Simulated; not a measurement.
# Be4Ru4N4, PBE with spin-orbit coupling: a self-consistent calculation at fixed positions

Program: an electronic-structure code (development build), plane waves with its own PAW datasets. The cell is a known structure type with other elements put in, at an estimated volume. It was generated, and needn't be a real material.

## Input

Lengths are in Å, energies in eV and positions fractional. Keys for the starting density, mixing and convergence are left out.

```yaml
crystal:
  lattice:
    - [4.648472, 0.0, 0.0]
    - [0.0, 4.873728, 0.0]
    - [1.24664, 0.0, 4.876411]
  atoms:
    - { symbol: Be, position: [0.68802, 0.39152, 0.392] }
    - { symbol: Be, position: [0.81198, 0.89152, 0.108] }
    - { symbol: Be, position: [0.31198, 0.60848, 0.608] }
    - { symbol: Be, position: [0.18802, 0.10848, 0.892] }
    - { symbol: Ru, position: [0.23485, 0.54156, 0.08928] }
    - { symbol: Ru, position: [0.26515, 0.04156, 0.41072] }
    - { symbol: Ru, position: [0.76515, 0.45844, 0.91072] }
    - { symbol: Ru, position: [0.73485, 0.95844, 0.58928] }
    - { symbol: "N", position: [0.95138, 0.19521, 0.1993] }
    - { symbol: "N", position: [0.54862, 0.69521, 0.3007] }
    - { symbol: "N", position: [0.04862, 0.80479, 0.8007] }
    - { symbol: "N", position: [0.45138, 0.30479, 0.6993] }
kpoints:
  mp_grid: { grid: [4, 4, 4], shift: [0.0, 0.0, 0.0] }
magnetization:
  noncollinear: true
  spin_orbit: true
scf:
  occupations: { method: fermi_dirac }
hamiltonian:
  pseudopotentials: { kind: paw_fr }
  xc: pbe
basis:
  ecutwfc: 420
```

## Result

- Free energy: -25424.4387 eV per cell, -2118.7032 eV per atom (its zero depends on the PAW datasets)
- Energy extrapolated to zero smearing: -25424.3057 eV per cell
- Valence electrons: 92
- k-points at the start of the run: 30
- Spin: spinor wavefunctions, with every site's spin moment under 0.01 μB

Electrons near each atom are the smooth valence density's integral over a sphere (radii in Å: Be 1.31, Ru 1.40, N 1.02). The spheres may overlap, only waves up to 11 Å⁻¹ are summed, and the values aren't ionic charges.

| Atom | Electrons |
|---|---|
| Be 1 | 3.68 |
| Be 2 | 3.68 |
| Be 3 | 3.68 |
| Be 4 | 3.68 |
| Ru 5 | 15.52 |
| Ru 6 | 15.52 |
| Ru 7 | 15.52 |
| Ru 8 | 15.52 |
| N 9 | 5.12 |
| N 10 | 5.12 |
| N 11 | 5.12 |
| N 12 | 5.12 |

Long-wave Fourier components of the smooth valence density, as its integral over the cell times exp(-iG·r), in electrons:

| h k l | d, Å | Re | Im |
|---|---|---|---|
| 1 0 1 | 3.812 | -8.34 | 0.00 |
| 0 1 1 | 3.447 | -31.9 | 0.00 |
| 0 1 -1 | 3.447 | -31.9 | 0.00 |
| 1 1 0 | 3.308 | 1.72 | 0.00 |
| 1 -1 0 | 3.308 | 1.72 | 0.00 |
| 1 1 1 | 3.003 | -2.01 | 0.00 |
| 1 -1 1 | 3.003 | 2.01 | 0.00 |
| 1 0 -1 | 2.963 | 22.8 | 0.00 |
| 1 1 -1 | 2.532 | 16.4 | 0.00 |
| 1 -1 -1 | 2.532 | -16.4 | 0.00 |
| 0 0 2 | 2.438 | 4.79 | 0.00 |
| 0 2 0 | 2.437 | 18.6 | 0.00 |
| 2 0 0 | 2.252 | -19.7 | 0.00 |
| 0 1 2 | 2.181 | 1.17 | 0.00 |

This state isn't known to be the ground state.
